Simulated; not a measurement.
# NS2Cl6Sb, a composed functional: a self-consistent calculation at fixed positions

Program: an electronic-structure code (development build), plane waves with its own PAW datasets. The cell is a crystal's, with a point defect. It was generated, and needn't be a real material.

## Input

Lengths are in Å, energies in eV and positions fractional. Keys for the starting density, mixing and convergence are left out.

```yaml
crystal:
  lattice:
    - [-0.010759, -0.09451, 7.117811]
    - [4.826412, -4.155956, 3.60514]
    - [4.831792, 4.149684, -3.619292]
  atoms:
    - { symbol: "N", position: [0.998536, 0.500279, 0.496394] }
    - { symbol: S, position: [0.17542, 0.324747, 0.680281] }
    - { symbol: S, position: [0.821613, 0.683835, 0.318067] }
    - { symbol: Cl, position: [0.296162, 0.700968, 0.292656] }
    - { symbol: Cl, position: [0.708083, 0.297148, 0.706307] }
    - { symbol: Sb, position: [0.000781, 0.999445, 0.002841] }
    - { symbol: Cl, position: [0.242732, 0.181178, 0.175798] }
    - { symbol: Cl, position: [0.238681, 0.819935, 0.821985] }
    - { symbol: Cl, position: [0.759265, 0.179166, 0.175359] }
    - { symbol: Cl, position: [0.755079, 0.824637, 0.823862] }
kpoints:
  mp_grid: { grid: [4, 3, 3], shift: [0.5, 0.0, 0.0] }
magnetization:
  spin_polarized: false
scf:
  occupations: { method: methfessel_paxton, width: 0.036 }
  lower_state_search: "off"
hamiltonian:
  pseudopotentials: { kind: paw }
  xc: { exchange: r2scan, correlation: pbe }
basis:
  ecutwfc: 500
```

## Result

- Free energy: -15201.5968 eV per cell, -1520.1597 eV per atom (its zero depends on the PAW datasets)
- Energy extrapolated to zero smearing: -15201.5968 eV per cell
- Valence electrons: 74
- k-points at the start of the run: 18
- Spin: not polarised

Electrons near each atom are the smooth valence density's integral over a sphere (radii in Å: N 1.02, S 1.32, Cl 1.28, Sb 1.40). The spheres may overlap, only waves up to 11 Å⁻¹ are summed, and the values aren't ionic charges.

| Atom | Electrons |
|---|---|
| N 1 | 5.46 |
| S 2 | 5.89 |
| S 3 | 5.86 |
| Cl 4 | 6.22 |
| Cl 5 | 6.21 |
| Sb 6 | 12.99 |
| Cl 7 | 6.21 |
| Cl 8 | 6.21 |
| Cl 9 | 6.23 |
| Cl 10 | 6.22 |

Long-wave Fourier components of the smooth valence density, as its integral over the cell times exp(-iG·r), in electrons:

| h k l | d, Å | Re | Im |
|---|---|---|---|
| 0 1 0 | 6.259 | 10.9 | 0.07 |
| 0 0 1 | 6.251 | 11.7 | -0.29 |
| 1 0 -1 | 5.737 | 11.0 | 0.07 |
| 1 1 0 | 5.721 | 11.0 | 0.23 |
| 1 1 -1 | 5.448 | 18.0 | 0.05 |
| 1 0 0 | 5.308 | 18.3 | 0.07 |
| 0 1 1 | 4.829 | 21.3 | -0.11 |
| 0 1 -1 | 4.104 | 20.9 | 0.02 |
| 1 0 -2 | 3.616 | 13.2 | 0.33 |
| 1 2 0 | 3.611 | 12.6 | 0.22 |
| 1 -1 -1 | 3.578 | 13.2 | 0.40 |
| 1 1 1 | 3.567 | 13.4 | 0.09 |
| 2 1 -1 | 3.558 | 10.9 | -0.20 |
| 1 1 -2 | 3.371 | 3.09 | 0.41 |

This state isn't known to be the ground state.
